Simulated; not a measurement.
# Ta2C, HSE06: a self-consistent calculation at fixed positions

Program: an electronic-structure code (development build), plane waves with its own PAW datasets. The cell matches entry 8101059 of the Crystallography Open Database, at 0.995 times its volume per atom.

## Input

Lengths are in Å, energies in eV and positions fractional. Keys for the starting density, mixing and convergence are left out.

```yaml
crystal:
  lattice:
    - [3.100994, 0.0, 0.0]
    - [-1.550497, 2.685541, 0.0]
    - [0.0, 0.0, 4.938587]
  atoms:
    - { symbol: Ta, position: [0.3333, 0.6667, 0.25201] }
    - { symbol: Ta, position: [0.6667, 0.3333, 0.74799] }
    - { symbol: C, position: [0.0, 0.0, 0.0] }
kpoints:
  mp_grid: { grid: [4, 4, 2], shift: [0, 0, 0] }
magnetization:
  spin_polarized: false
scf:
  occupations: { method: fermi_dirac }
hamiltonian:
  pseudopotentials: { kind: paw }
  xc: hse06
basis:
  ecutwfc: 420
```

## Result

The hybrid ran on the mesh above. Its free energy and density were then corrected to a 7×7×4 mesh, by adding the change that a PBE run showed between the two meshes.

- Free energy: -20118.7391 eV per cell, -6706.2464 eV per atom (its zero depends on the PAW datasets)
- Valence electrons: 30
- k-points at the start of the run: 14
- Spin: not polarised

Electrons near each atom are the smooth valence density's integral over a sphere (radii in Å: Ta 1.40, C 1.06). The spheres may overlap, only waves up to 11 Å⁻¹ are summed, and the values aren't ionic charges.

| Atom | Electrons |
|---|---|
| Ta 1 | 11.41 |
| Ta 2 | 11.41 |
| C 3 | 4.20 |

Long-wave Fourier components of the smooth valence density, as its integral over the cell times exp(-iG·r), in electrons:

| h k l | d, Å | Re | Im |
|---|---|---|---|
| 0 0 1 | 4.939 | 2.98 | 0.00 |
| 0 1 0 | 2.686 | -3.55 | 0.00 |
| 1 0 0 | 2.686 | -3.55 | 0.00 |
| 1 -1 0 | 2.686 | -3.55 | 0.00 |
| 0 0 2 | 2.469 | -8.00 | 0.00 |
| 0 1 1 | 2.359 | 9.77 | 0.00 |
| 0 1 -1 | 2.359 | -6.18 | 0.00 |
| 1 0 1 | 2.359 | -6.18 | 0.00 |
| 1 0 -1 | 2.359 | 9.77 | 0.00 |
| 1 -1 1 | 2.359 | 9.75 | 0.00 |
| 1 -1 -1 | 2.359 | -6.18 | 0.00 |
| 0 1 2 | 1.818 | 3.69 | 0.00 |
| 0 1 -2 | 1.818 | 3.72 | 0.00 |
| 1 0 2 | 1.818 | 3.72 | 0.00 |

This state isn't known to be the ground state.
